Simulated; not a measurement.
# Cs2Pr2Zn2Hg6, PBE: a self-consistent calculation at fixed positions

Program: an electronic-structure code (development build), plane waves with its own PAW datasets. The cell is a known structure type with other elements put in, then strained and with its atoms displaced. It was generated, and needn't be a real material.

## Input

Lengths are in Å, energies in eV and positions fractional. Keys for the starting density, mixing and convergence are left out.

```yaml
crystal:
  lattice:
    - [4.283188, -0.008502, 0.014821]
    - [2.157838, -8.199673, 0.012366]
    - [-0.039227, 0.006865, -11.393436]
  atoms:
    - { symbol: Cs, position: [0.762711, 0.490725, 0.7267] }
    - { symbol: Cs, position: [0.230012, 0.458489, 0.234847] }
    - { symbol: Pr, position: [0.970509, 0.994787, 0.017433] }
    - { symbol: Pr, position: [0.089061, 0.009583, 0.489873] }
    - { symbol: Zn, position: [0.456372, 0.055684, 0.73937] }
    - { symbol: Zn, position: [0.524863, 0.924782, 0.245334] }
    - { symbol: Hg, position: [0.358021, 0.255704, 0.957584] }
    - { symbol: Hg, position: [0.61936, 0.752688, 0.448555] }
    - { symbol: Hg, position: [0.571191, 0.801969, 0.050751] }
    - { symbol: Hg, position: [0.392065, 0.229105, 0.554122] }
    - { symbol: Hg, position: [0.010403, 0.88896, 0.747915] }
    - { symbol: Hg, position: [0.952196, 0.107904, 0.244907] }
kpoints:
  mp_grid: { grid: [4, 3, 2], shift: [0.0, 0.5, 0.5] }
magnetization:
  spin_polarized: false
scf:
  occupations: { method: fermi_dirac }
  lower_state_search: "off"
hamiltonian:
  pseudopotentials: { kind: paw }
  xc: pbe
basis:
  ecutwfc: 420
```

## Result

- Free energy: -114726.0849 eV per cell, -9560.5071 eV per atom (its zero depends on the PAW datasets)
- Energy extrapolated to zero smearing: -114725.4763 eV per cell
- Valence electrons: 188
- k-points at the start of the run: 12
- Spin: not polarised

Electrons near each atom are the smooth valence density's integral over a sphere (radii in Å: Cs 1.40, Pr 1.40, Zn 1.40, Hg 1.40). The spheres may overlap, only waves up to 11 Å⁻¹ are summed, and the values aren't ionic charges.

| Atom | Electrons |
|---|---|
| Cs 1 | 6.68 |
| Cs 2 | 6.70 |
| Pr 3 | 10.62 |
| Pr 4 | 10.57 |
| Zn 5 | 11.32 |
| Zn 6 | 11.39 |
| Hg 7 | 18.57 |
| Hg 8 | 18.62 |
| Hg 9 | 18.81 |
| Hg 10 | 18.74 |
| Hg 11 | 18.67 |
| Hg 12 | 18.78 |

Long-wave Fourier components of the smooth valence density, as its integral over the cell times exp(-iG·r), in electrons:

| h k l | d, Å | Re | Im |
|---|---|---|---|
| 0 0 1 | 11.393 | -0.08 | -2.83 |
| 0 1 0 | 8.195 | 65.6 | -1.95 |
| 0 1 -1 | 6.657 | -3.66 | 2.36 |
| 0 1 1 | 6.649 | 8.77 | -3.62 |
| 0 0 2 | 5.697 | 7.58 | -9.52 |
| 0 1 -2 | 4.680 | -7.11 | 4.60 |
| 0 1 2 | 4.675 | -13.8 | -6.94 |
| 1 1 0 | 4.148 | -24.2 | -3.57 |
| 1 0 0 | 4.140 | -20.2 | -4.88 |
| 0 2 0 | 4.098 | -14.0 | 11.2 |
| 1 1 -1 | 3.906 | 23.1 | 8.43 |
| 1 0 -1 | 3.899 | -10.6 | -1.95 |
| 1 1 1 | 3.889 | -21.1 | 4.55 |
| 1 0 1 | 3.883 | 12.8 | -0.32 |

This state isn't known to be the ground state.
